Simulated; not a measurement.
# WO2H, a composed functional: a self-consistent calculation at fixed positions

Program: an electronic-structure code (development build), plane waves with its own PAW datasets. The cell is a known structure type with other elements put in, then strained and with its atoms displaced. It was generated, and needn't be a real material.

## Input

Lengths are in Å, energies in eV and positions fractional. Keys for the starting density, mixing and convergence are left out.

```yaml
crystal:
  lattice:
    - [3.10231, -0.001939, 0.00599]
    - [-1.552834, 2.69913, -0.003493]
    - [-1.542753, 0.899493, 4.612038]
  atoms:
    - { symbol: W, position: [0.987948, 0.998665, 0.000149] }
    - { symbol: O, position: [0.613749, 0.389317, 0.825125] }
    - { symbol: O, position: [0.429199, 0.572967, 0.278254] }
    - { symbol: H, position: [0.507225, 0.510358, 0.472289] }
kpoints:
  mp_grid: { grid: [7, 7, 4], shift: [0.0, 0.5, 0.5] }
magnetization:
  spin_polarized: false
scf:
  occupations: { method: fermi_dirac, width: 0.0295 }
  lower_state_search: "off"
hamiltonian:
  pseudopotentials: { kind: paw }
  xc: { exchange: { rpw86: 0.61, pbe: 0.39 }, correlation: pbesol }
basis:
  ecutwfc: 420
```

## Result

- Free energy: -11602.7769 eV per cell, -2900.6942 eV per atom (its zero depends on the PAW datasets)
- Energy extrapolated to zero smearing: -11602.7722 eV per cell
- Valence electrons: 27
- k-points at the start of the run: 98
- Spin: not polarised

Electrons near each atom are the smooth valence density's integral over a sphere (radii in Å: W 1.40, O 0.95, H 0.66). The spheres may overlap, only waves up to 11 Å⁻¹ are summed, and the values aren't ionic charges.

| Atom | Electrons |
|---|---|
| W 1 | 12.97 |
| O 2 | 5.92 |
| O 3 | 5.99 |
| H 4 | 1.27 |

Long-wave Fourier components of the smooth valence density, as its integral over the cell times exp(-iG·r), in electrons:

| h k l | d, Å | Re | Im |
|---|---|---|---|
| 0 0 1 | 4.615 | 11.0 | -0.63 |
| 0 1 0 | 2.648 | -0.94 | -0.72 |
| 1 0 0 | 2.640 | -0.95 | 1.41 |
| 1 -1 -1 | 2.640 | -1.05 | 0.01 |
| 0 1 1 | 2.514 | 9.54 | -0.55 |
| 1 -1 0 | 2.511 | 9.38 | -0.36 |
| 1 0 -1 | 2.503 | 9.49 | 0.95 |
| 0 0 2 | 2.308 | -0.05 | 4.40 |
| 0 1 -1 | 2.128 | 0.92 | -1.93 |
| 1 0 1 | 2.126 | 0.92 | 2.35 |
| 1 -1 -2 | 2.121 | 0.88 | -1.45 |
| 1 -1 1 | 1.933 | 8.05 | -2.94 |
| 0 1 2 | 1.932 | 8.17 | -2.94 |
| 1 0 -2 | 1.926 | 8.16 | 3.18 |

This state isn't known to be the ground state.
